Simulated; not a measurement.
# Sr2Zn4, PBE: a self-consistent calculation at fixed positions

Program: an electronic-structure code (development build), plane waves with its own PAW datasets. The cell is strained, with displaced atoms. It was generated, and needn't be a real material.

## Input

Lengths are in Å, energies in eV and positions fractional. Keys for the starting density, mixing and convergence are left out.

```yaml
crystal:
  lattice:
    - [-2.353258, 3.83634, 3.848303]
    - [4.701805, -0.001802, -0.001084]
    - [2.35032, 3.834554, -3.848318]
  atoms:
    - { symbol: Sr, position: [0.312611, 0.057822, 0.204657] }
    - { symbol: Sr, position: [0.68923, 0.940747, 0.801932] }
    - { symbol: Zn, position: [0.268595, 0.328548, 0.605137] }
    - { symbol: Zn, position: [0.880317, 0.323596, 0.228824] }
    - { symbol: Zn, position: [0.72874, 0.676619, 0.389319] }
    - { symbol: Zn, position: [0.093726, 0.676408, 0.771351] }
kpoints:
  mp_grid: { grid: [4, 5, 4], shift: [0.0, 0.5, 0.0] }
magnetization:
  spin_polarized: false
scf:
  occupations: { method: fermi_dirac }
  lower_state_search: "off"
hamiltonian:
  pseudopotentials: { kind: paw }
  xc: pbe
basis:
  ecutwfc: 420
```

## Result

- Free energy: -20365.9931 eV per cell, -3394.3322 eV per atom (its zero depends on the PAW datasets)
- Energy extrapolated to zero smearing: -20365.9300 eV per cell
- Valence electrons: 68
- k-points at the start of the run: 42
- Spin: not polarised

Electrons near each atom are the smooth valence density's integral over a sphere (radii in Å: Sr 1.40, Zn 1.40). The spheres may overlap, only waves up to 11 Å⁻¹ are summed, and the values aren't ionic charges.

| Atom | Electrons |
|---|---|
| Sr 1 | 8.08 |
| Sr 2 | 8.08 |
| Zn 3 | 11.19 |
| Zn 4 | 11.22 |
| Zn 5 | 11.22 |
| Zn 6 | 11.19 |

Long-wave Fourier components of the smooth valence density, as its integral over the cell times exp(-iG·r), in electrons:

| h k l | d, Å | Re | Im |
|---|---|---|---|
| 0 0 1 | 5.433 | -9.23 | -0.39 |
| 1 0 0 | 5.433 | 8.29 | 1.38 |
| 1 -1 -1 | 4.013 | -8.80 | -0.81 |
| 0 1 0 | 4.011 | -6.07 | 0.20 |
| 1 -1 0 | 4.010 | 0.44 | -0.98 |
| 0 1 1 | 4.007 | -1.37 | 0.04 |
| 1 0 -1 | 3.848 | -10.5 | -0.58 |
| 1 0 1 | 3.835 | 15.6 | 1.78 |
| 2 -1 -1 | 2.777 | -16.5 | 0.04 |
| 1 -1 -2 | 2.776 | 14.9 | 1.20 |
| 0 1 -1 | 2.776 | 15.3 | 0.25 |
| 1 1 0 | 2.775 | -15.6 | 0.38 |
| 2 -1 0 | 2.774 | -19.5 | -2.31 |
| 1 -1 1 | 2.773 | -18.4 | -0.01 |

This state isn't known to be the ground state.
